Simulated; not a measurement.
# Rh2Eu4Re6, r2SCAN +U: a self-consistent calculation at fixed positions

Program: an electronic-structure code (development build), plane waves with its own PAW datasets. The cell is a known structure type with other elements put in, at an estimated volume. It was generated, and needn't be a real material.

## Input

Lengths are in Å, energies in eV and positions fractional. Keys for the starting density, mixing and convergence are left out.

```yaml
crystal:
  lattice:
    - [5.503979, 0.0, 0.0]
    - [-2.75199, 4.766591, 0.0]
    - [0.0, 0.0, 8.423991]
  atoms:
    - { symbol: Rh, position: [0.0, 0.0, 0.0] }
    - { symbol: Rh, position: [0.0, 0.0, 0.5] }
    - { symbol: Eu, position: [0.66667, 0.33333, 0.55235] }
    - { symbol: Eu, position: [0.33334, 0.66667, 0.05235] }
    - { symbol: Eu, position: [0.66667, 0.33333, 0.94765] }
    - { symbol: Eu, position: [0.33333, 0.66666, 0.44765] }
    - { symbol: Re, position: [0.3178, 0.1589, 0.25] }
    - { symbol: Re, position: [0.1589, 0.3178, 0.75] }
    - { symbol: Re, position: [0.8411, 0.1589, 0.25] }
    - { symbol: Re, position: [0.6822, 0.8411, 0.75] }
    - { symbol: Re, position: [0.8411, 0.6822, 0.25] }
    - { symbol: Re, position: [0.1589, 0.8411, 0.75] }
kpoints:
  mp_grid: { grid: [4, 4, 2], shift: [0.0, 0.0, 0.0] }
magnetization:
  spin_polarized: false
scf:
  occupations: { method: fermi_dirac }
hamiltonian:
  pseudopotentials: { kind: paw }
  xc: r2scan
  hubbard:
    projectors: all-electron-ortho-atomic
    sites:
      - { species: Eu, l: f, u_eff: 2.05 }
      - { species: Rh, l: d, u_eff: 0.72 }
basis:
  ecutwfc: 500
```

## Result

- Free energy: -113203.5074 eV per cell, -9433.6256 eV per atom (its zero depends on the PAW datasets)
- Energy extrapolated to zero smearing: -113203.2770 eV per cell
- Valence electrons: 192
- k-points at the start of the run: 8
- Spin: not polarised

Electrons near each atom are the smooth valence density's integral over a sphere (radii in Å: Rh 1.40, Eu 1.40, Re 1.40). The spheres may overlap, only waves up to 11 Å⁻¹ are summed, and the values aren't ionic charges.

| Atom | Electrons |
|---|---|
| Rh 1 | 16.71 |
| Rh 2 | 16.71 |
| Eu 3 | 14.85 |
| Eu 4 | 14.85 |
| Eu 5 | 14.85 |
| Eu 6 | 14.85 |
| Re 7 | 13.79 |
| Re 8 | 13.79 |
| Re 9 | 13.79 |
| Re 10 | 13.79 |
| Re 11 | 13.79 |
| Re 12 | 13.79 |

Eigenvalues of the Hubbard occupation matrices (for one spin):

- Rh 1 4d: 0.77 0.77 0.84 0.85 0.85
- Rh 2 4d: 0.77 0.77 0.84 0.85 0.85
- Eu 3 4f: 0.02 0.04 0.04 0.04 0.99 0.99 0.99
- Eu 4 4f: 0.02 0.04 0.04 0.04 0.99 0.99 0.99
- Eu 5 4f: 0.02 0.04 0.04 0.04 0.99 0.99 0.99
- Eu 6 4f: 0.02 0.04 0.04 0.04 0.99 0.99 0.99

Long-wave Fourier components of the smooth valence density, as its integral over the cell times exp(-iG·r), in electrons:

| h k l | d, Å | Re | Im |
|---|---|---|---|
| 0 1 0 | 4.767 | 17.5 | 0.00 |
| 1 0 0 | 4.767 | 17.5 | 0.00 |
| 1 -1 0 | 4.767 | 17.5 | 0.00 |
| 0 1 1 | 4.149 | -3.06 | 0.00 |
| 0 1 -1 | 4.149 | 3.06 | 0.00 |
| 1 0 1 | 4.149 | 3.06 | 0.00 |
| 1 0 -1 | 4.149 | -3.06 | 0.00 |
| 1 -1 1 | 4.149 | -3.06 | 0.00 |
| 1 -1 -1 | 4.149 | 3.06 | 0.00 |
| 0 1 2 | 3.156 | -5.03 | 0.00 |
| 0 1 -2 | 3.156 | -5.03 | 0.00 |
| 1 0 2 | 3.156 | -5.03 | 0.00 |
| 1 0 -2 | 3.156 | -5.03 | 0.00 |
| 1 -1 2 | 3.156 | -5.03 | 0.00 |

This state isn't known to be the ground state.
